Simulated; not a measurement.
# Sb4As2S4, a composed functional: a self-consistent calculation at fixed positions

Program: an electronic-structure code (development build), plane waves with its own PAW datasets. The cell is a slab in vacuum. It was generated, and needn't be a real material.

## Input

Lengths are in Å, energies in eV and positions fractional. Keys for the starting density, mixing and convergence are left out.

```yaml
crystal:
  lattice:
    - [5.728328, 0.0, 0.0]
    - [-1.274831, -3.623152, 0.0]
    - [0.0, 0.0, 20.526996]
  atoms:
    - { symbol: Sb, position: [0.740446, 0.125101, 0.187378] }
    - { symbol: Sb, position: [0.276661, 0.422923, 0.371089] }
    - { symbol: Sb, position: [0.252641, 0.905733, 0.063055] }
    - { symbol: Sb, position: [0.783657, 0.632549, 0.493843] }
    - { symbol: As, position: [0.768293, 0.68831, 0.272314] }
    - { symbol: As, position: [0.226688, 0.839395, 0.283736] }
    - { symbol: S, position: [0.179253, 0.351788, 0.141757] }
    - { symbol: S, position: [0.759283, 0.139731, 0.403045] }
    - { symbol: S, position: [0.767921, 0.726364, 0.036096] }
    - { symbol: S, position: [0.227671, 0.827145, 0.490279] }
kpoints:
  mp_grid: { grid: [4, 5, 1], shift: [0.0, 0.5, 0.0] }
magnetization:
  spin_polarized: false
scf:
  occupations: { method: fermi_dirac }
  lower_state_search: "off"
hamiltonian:
  pseudopotentials: { kind: paw }
  xc: { exchange: r2scan, correlation: pbe }
basis:
  ecutwfc: 500
```

## Result

- Free energy: -39344.9313 eV per cell, -3934.4931 eV per atom (its zero depends on the PAW datasets)
- Energy extrapolated to zero smearing: -39344.8968 eV per cell
- Valence electrons: 114
- k-points at the start of the run: 11
- Spin: not polarised

Electrons near each atom are the smooth valence density's integral over a sphere (radii in Å: Sb 1.40, As 1.40, S 1.32). The spheres may overlap, only waves up to 11 Å⁻¹ are summed, and the values aren't ionic charges.

| Atom | Electrons |
|---|---|
| Sb 1 | 13.05 |
| Sb 2 | 12.94 |
| Sb 3 | 12.82 |
| Sb 4 | 12.88 |
| As 5 | 14.12 |
| As 6 | 14.11 |
| S 7 | 5.37 |
| S 8 | 5.22 |
| S 9 | 5.09 |
| S 10 | 5.28 |

Long-wave Fourier components of the smooth valence density, as its integral over the cell times exp(-iG·r), in electrons:

| h k l | d, Å | Re | Im |
|---|---|---|---|
| 0 0 1 | 20.527 | -12.1 | -69.4 |
| 0 0 2 | 10.264 | -2.18 | 3.11 |
| 0 0 3 | 6.842 | -0.95 | -5.25 |
| 1 0 0 | 5.404 | 6.33 | 0.48 |
| 1 0 1 | 5.226 | -2.57 | -8.85 |
| 1 0 -1 | 5.226 | -0.04 | -2.97 |
| 0 0 4 | 5.132 | 18.7 | -13.4 |
| 1 0 2 | 4.781 | 7.58 | -4.73 |
| 1 0 -2 | 4.781 | -6.23 | -1.50 |
| 1 0 3 | 4.241 | -20.5 | -21.9 |
| 1 0 -3 | 4.241 | 14.3 | -26.1 |
| 0 0 5 | 4.105 | -15.5 | -15.5 |
| 1 0 4 | 3.721 | -17.4 | 19.8 |
| 1 0 -4 | 3.721 | 28.1 | 22.5 |

This state isn't known to be the ground state.
